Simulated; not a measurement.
# TiHf7O16, r2SCAN: a self-consistent calculation at fixed positions

Program: an electronic-structure code (development build), plane waves with its own PAW datasets. The cell is a crystal's, with a point defect. It was generated, and needn't be a real material.

## Input

Lengths are in Å, energies in eV and positions fractional. Keys for the starting density, mixing and convergence are left out.

```yaml
crystal:
  lattice:
    - [0.0, 5.11721895, 5.11721895]
    - [5.11721895, 0.0, 5.11721895]
    - [5.11721895, 5.11721895, 0.0]
  atoms:
    - { symbol: Ti, position: [0.0, 0.0, 0.0], spin: -1.0 }
    - { symbol: Hf, position: [0.0, 0.0, 0.5], spin: 0.6 }
    - { symbol: Hf, position: [0.0, 0.5, 0.0], spin: 0.6 }
    - { symbol: Hf, position: [0.0, 0.5, 0.5], spin: 0.6 }
    - { symbol: Hf, position: [0.5, 0.0, 0.0], spin: 0.6 }
    - { symbol: Hf, position: [0.5, 0.0, 0.5], spin: 0.6 }
    - { symbol: Hf, position: [0.5, 0.5, 0.0], spin: 0.6 }
    - { symbol: Hf, position: [0.5, 0.5, 0.5], spin: 0.6 }
    - { symbol: O, position: [0.131515059, 0.131515059, 0.131515059], spin: 0.6 }
    - { symbol: O, position: [0.131515059, 0.131515059, 0.605454823], spin: 0.6 }
    - { symbol: O, position: [0.131515059, 0.605454823, 0.131515059], spin: 0.6 }
    - { symbol: O, position: [0.125, 0.625, 0.625], spin: 0.6 }
    - { symbol: O, position: [0.605454823, 0.131515059, 0.131515059], spin: 0.6 }
    - { symbol: O, position: [0.625, 0.125, 0.625], spin: 0.6 }
    - { symbol: O, position: [0.625, 0.625, 0.125], spin: 0.6 }
    - { symbol: O, position: [0.625, 0.625, 0.625], spin: 0.6 }
    - { symbol: O, position: [0.375, 0.375, 0.375], spin: 0.6 }
    - { symbol: O, position: [0.375, 0.375, 0.875], spin: 0.6 }
    - { symbol: O, position: [0.375, 0.875, 0.375], spin: 0.6 }
    - { symbol: O, position: [0.394545177, 0.868484941, 0.868484941], spin: 0.6 }
    - { symbol: O, position: [0.875, 0.375, 0.375], spin: 0.6 }
    - { symbol: O, position: [0.868484941, 0.394545177, 0.868484941], spin: 0.6 }
    - { symbol: O, position: [0.868484941, 0.868484941, 0.394545177], spin: 0.6 }
    - { symbol: O, position: [0.868484941, 0.868484941, 0.868484941], spin: 0.6 }
kpoints:
  mp_grid: { grid: [3, 3, 3], shift: [0.0, 0.0, 0.0] }
magnetization:
  spin_polarized: true
scf:
  occupations: { method: gaussian, width: 0.0823 }
  lower_state_search: "off"
hamiltonian:
  pseudopotentials: { kind: paw }
  xc: r2scan
basis:
  ecutwfc: 500
total_charge: -2
```

## Result

- Free energy: -121743.8593 eV per cell, -5072.6608 eV per atom (its zero depends on the PAW datasets)
- Valence electrons: 292
- Spin: collinear

Electrons near each atom are the smooth valence density's integral over a sphere (radii in Å: Ti 1.40, Hf 1.40, O 0.95). The spheres may overlap, only waves up to 11 Å⁻¹ are summed, and the values aren't ionic charges. The spin moments are the program's own, from other spheres that don't overlap.

| Atom | Electrons | Spin moment, μB |
|---|---|---|
| Ti 1 | 10.83 | -1.43 |
| Hf 2 | 24.14 | 0.00 |
| Hf 3 | 24.14 | 0.00 |
| Hf 4 | 24.14 | 0.00 |
| Hf 5 | 24.14 | 0.00 |
| Hf 6 | 24.14 | 0.00 |
| Hf 7 | 24.14 | 0.00 |
| Hf 8 | 24.09 | -0.01 |
| O 9 | 5.84 | -0.01 |
| O 10 | 5.84 | -0.01 |
| O 11 | 5.84 | -0.01 |
| O 12 | 5.86 | 0.00 |
| O 13 | 5.84 | -0.01 |
| O 14 | 5.86 | 0.00 |
| O 15 | 5.86 | 0.00 |
| O 16 | 5.86 | 0.00 |
| O 17 | 5.86 | 0.00 |
| O 18 | 5.86 | 0.00 |
| O 19 | 5.86 | 0.00 |
| O 20 | 5.84 | -0.01 |
| O 21 | 5.86 | 0.00 |
| O 22 | 5.84 | -0.01 |
| O 23 | 5.84 | -0.01 |
| O 24 | 5.84 | -0.01 |

Long-wave Fourier components of the smooth valence density, as its integral over the cell times exp(-iG·r), in electrons:

| h k l | d, Å | Re | Im |
|---|---|---|---|
| 0 0 1 | 5.909 | -14.4 | 0.00 |
| 0 1 0 | 5.909 | -14.4 | 0.00 |
| 1 0 0 | 5.909 | -14.4 | 0.00 |
| 1 1 1 | 5.909 | -14.4 | 0.00 |
| 0 1 1 | 5.117 | -15.8 | 0.00 |
| 1 0 1 | 5.117 | -15.8 | 0.00 |
| 1 1 0 | 5.117 | -15.8 | 0.00 |
| 0 1 -1 | 3.618 | -10.5 | 0.00 |
| 1 0 -1 | 3.618 | -10.5 | 0.00 |
| 1 1 2 | 3.618 | -10.5 | 0.00 |
| 1 -1 0 | 3.618 | -10.5 | 0.00 |
| 1 2 1 | 3.618 | -10.5 | 0.00 |
| 2 1 1 | 3.618 | -10.5 | 0.00 |
| 0 1 2 | 3.086 | -10.4 | 0.00 |

This state isn't known to be the ground state.
